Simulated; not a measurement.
# PdF6K2, r2SCAN: a self-consistent calculation at fixed positions

Program: an electronic-structure code (development build), plane waves with its own PAW datasets. The cell is a known structure type with other elements put in, then strained and with its atoms displaced. It was generated, and needn't be a real material.

## Input

Lengths are in Å, energies in eV and positions fractional. Keys for the starting density, mixing and convergence are left out.

```yaml
crystal:
  lattice:
    - [2.806956, 4.962107, -0.003468]
    - [-3.010455, 5.079596, 0.01057]
    - [-0.010939, 0.003195, 4.594263]
  atoms:
    - { symbol: Pd, position: [0.001688, 0.984205, 0.011159] }
    - { symbol: F, position: [0.329599, 0.827272, 0.209396] }
    - { symbol: F, position: [0.839301, 0.324633, 0.236584] }
    - { symbol: F, position: [0.846001, 0.831454, 0.208878] }
    - { symbol: F, position: [0.167998, 0.160515, 0.785703] }
    - { symbol: F, position: [0.161038, 0.675548, 0.771956] }
    - { symbol: F, position: [0.672905, 0.169038, 0.767405] }
    - { symbol: K, position: [0.326454, 0.324335, 0.29126] }
    - { symbol: K, position: [0.652726, 0.670565, 0.686259] }
kpoints:
  mp_grid: { grid: [4, 4, 4], shift: [0.5, 0.5, 0.0] }
magnetization:
  spin_polarized: false
scf:
  occupations: { method: fermi_dirac, width: 0.0151 }
  lower_state_search: "off"
hamiltonian:
  pseudopotentials: { kind: paw }
  xc: r2scan
basis:
  ecutwfc: 500
```

## Result

- Free energy: -14932.3328 eV per cell, -1659.1481 eV per atom (its zero depends on the PAW datasets)
- Energy extrapolated to zero smearing: -14932.3328 eV per cell
- Valence electrons: 78
- k-points at the start of the run: 32
- Spin: not polarised

Electrons near each atom are the smooth valence density's integral over a sphere (radii in Å: Pd 1.40, F 0.96, K 1.40). The spheres may overlap, only waves up to 11 Å⁻¹ are summed, and the values aren't ionic charges.

| Atom | Electrons |
|---|---|
| Pd 1 | 18.11 |
| F 2 | 6.74 |
| F 3 | 6.67 |
| F 4 | 6.78 |
| F 5 | 6.69 |
| F 6 | 6.70 |
| F 7 | 6.69 |
| K 8 | 7.82 |
| K 9 | 7.82 |

Long-wave Fourier components of the smooth valence density, as its integral over the cell times exp(-iG·r), in electrons:

| h k l | d, Å | Re | Im |
|---|---|---|---|
| 0 1 0 | 5.121 | 15.3 | 1.51 |
| 1 1 0 | 5.018 | 15.5 | 0.80 |
| 1 0 0 | 4.945 | 15.2 | -0.89 |
| 0 0 1 | 4.594 | 16.7 | -1.06 |
| 0 1 1 | 3.428 | 15.8 | 1.43 |
| 0 1 -1 | 3.412 | 15.6 | 2.16 |
| 1 1 1 | 3.391 | 14.2 | 1.47 |
| 1 1 -1 | 3.386 | 14.8 | 1.82 |
| 1 0 -1 | 3.371 | 14.9 | 0.20 |
| 1 0 1 | 3.360 | 15.5 | -3.27 |
| 1 2 0 | 2.951 | 9.93 | 3.19 |
| 1 -1 0 | 2.907 | 9.93 | -1.26 |
| 2 1 0 | 2.850 | 9.72 | 2.94 |
| 0 2 0 | 2.561 | -11.2 | 1.45 |

This state isn't known to be the ground state.
